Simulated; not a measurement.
# Ca2IP, a composed functional: a self-consistent calculation at fixed positions

Program: an electronic-structure code (development build), plane waves with its own PAW datasets. The cell is strained, with displaced atoms. It was generated, and needn't be a real material.

## Input

Lengths are in Å, energies in eV and positions fractional. Keys for the starting density, mixing and convergence are left out.

```yaml
crystal:
  lattice:
    - [4.247708, 0.026884, 0.008591]
    - [-2.100571, 3.68355, -0.045163]
    - [-2.10135, 1.137904, 7.353538]
  atoms:
    - { symbol: Ca, position: [0.229753, 0.7672, 0.692219] }
    - { symbol: Ca, position: [0.753135, 0.206181, 0.344252] }
    - { symbol: I, position: [0.014602, 0.974674, 0.033203] }
    - { symbol: P, position: [0.528729, 0.537618, 0.518964] }
kpoints:
  mp_grid: { grid: [3, 3, 2], shift: [0, 0, 0] }
magnetization:
  spin_polarized: false
scf:
  occupations: { method: fermi_dirac }
hamiltonian:
  pseudopotentials: { kind: paw }
  xc:
    exchange: pbe
    correlation: pbe
    exx: { coeff: 0.368, omega: 0.273 }
basis:
  ecutwfc: 420
```

## Result

The hybrid ran on the mesh above. Its free energy and density were then corrected to a 5×5×3 mesh, by adding the change that a PBE run showed between the two meshes.

- Free energy: -11918.0396 eV per cell, -2979.5099 eV per atom (its zero depends on the PAW datasets)
- Valence electrons: 42
- k-points at the start of the run: 10
- Spin: not polarised

Electrons near each atom are the smooth valence density's integral over a sphere (radii in Å: Ca 1.40, I 1.40, P 1.39). The spheres may overlap, only waves up to 11 Å⁻¹ are summed, and the values aren't ionic charges.

| Atom | Electrons |
|---|---|
| Ca 1 | 8.45 |
| Ca 2 | 8.47 |
| I 3 | 15.16 |
| P 4 | 4.69 |

Long-wave Fourier components of the smooth valence density, as the integral over the cell of the density times exp(-iG·r), in electrons:

| h k l | d, Å | Re | Im |
|---|---|---|---|
| 0 0 1 | 7.370 | 2.65 | -1.76 |
| 0 0 2 | 3.685 | 6.32 | -3.80 |
| 0 1 0 | 3.659 | 11.4 | 2.75 |
| 1 0 0 | 3.648 | 9.96 | -0.50 |
| 1 -1 -1 | 3.605 | 11.7 | -0.77 |
| 1 0 -1 | 3.519 | 2.62 | -0.77 |
| 1 -1 0 | 3.492 | 1.57 | -2.35 |
| 0 1 1 | 3.482 | 1.81 | -1.10 |
| 0 1 -1 | 3.104 | 20.6 | 5.23 |
| 1 0 1 | 3.066 | 21.4 | -4.26 |
| 1 -1 -2 | 3.033 | 20.4 | 3.99 |
| 1 0 -2 | 2.849 | 15.5 | 5.32 |
| 1 -1 1 | 2.841 | 14.3 | -5.23 |
| 0 1 2 | 2.806 | 15.1 | -2.79 |

This state isn't known to be the ground state.
